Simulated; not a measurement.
# Mn4As2, RPBE with spin-orbit coupling: a self-consistent calculation at fixed positions

Program: an electronic-structure code (development build), plane waves with its own PAW datasets. The cell matches entry 9008324 of the Crystallography Open Database, at 0.980 times its volume per atom.

## Input

Lengths are in Å, energies in eV and positions fractional. Keys for the starting density, mixing and convergence are left out.

```yaml
crystal:
  lattice:
    - [3.743944, 0.0, 0.0]
    - [0.0, 3.743944, 0.0]
    - [0.0, 0.0, 6.236264]
  atoms:
    - { symbol: Mn, position: [0.0, 0.0, 0.0] }
    - { symbol: Mn, position: [0.5, 0.5, 0.0] }
    - { symbol: Mn, position: [0.5, 0.0, 0.67] }
    - { symbol: Mn, position: [0.0, 0.5, 0.33] }
    - { symbol: As, position: [0.5, 0.0, 0.265] }
    - { symbol: As, position: [0.0, 0.5, 0.735] }
kpoints:
  mp_grid: { grid: [5, 5, 3], shift: [0.0, 0.0, 0.0] }
magnetization:
  noncollinear: true
  spin_orbit: true
scf:
  occupations: { method: fermi_dirac }
hamiltonian:
  pseudopotentials: { kind: paw_fr }
  xc: rpbe
basis:
  ecutwfc: 420
```

## Result

- Free energy: -25337.7905 eV per cell, -4222.9651 eV per atom (its zero depends on the PAW datasets)
- Energy extrapolated to zero smearing: -25337.6205 eV per cell
- Valence electrons: 90
- k-points at the start of the run: 12
- Spin: spinor wavefunctions, with every site's spin moment under 0.01 μB

Electrons near each atom are the smooth valence density's integral over a sphere (radii in Å: Mn 1.40, As 1.40). The spheres may overlap, only waves up to 11 Å⁻¹ are summed, and the values aren't ionic charges.

| Atom | Electrons |
|---|---|
| Mn 1 | 14.79 |
| Mn 2 | 14.79 |
| Mn 3 | 14.37 |
| Mn 4 | 14.37 |
| As 5 | 14.38 |
| As 6 | 14.38 |

Long-wave Fourier components of the smooth valence density, as its integral over the cell times exp(-iG·r), in electrons:

| h k l | d, Å | Re | Im |
|---|---|---|---|
| 0 0 1 | 6.236 | 11.7 | 0.00 |
| 0 1 1 | 3.210 | 0.00 | -1.83 |
| 0 1 -1 | 3.210 | 0.00 | 1.83 |
| 1 0 1 | 3.210 | 0.00 | 1.83 |
| 1 0 -1 | 3.210 | 0.00 | -1.83 |
| 0 0 2 | 3.118 | -10.3 | 0.00 |
| 1 1 0 | 2.647 | -18.4 | 0.00 |
| 1 -1 0 | 2.647 | -18.4 | 0.00 |
| 1 1 1 | 2.437 | 28.1 | 0.00 |
| 1 1 -1 | 2.437 | 28.1 | 0.00 |
| 1 -1 1 | 2.437 | 28.1 | 0.00 |
| 1 -1 -1 | 2.437 | 28.1 | 0.00 |
| 0 1 2 | 2.396 | 0.00 | -11.7 |
| 0 1 -2 | 2.396 | 0.00 | 11.7 |

This state isn't known to be the ground state.
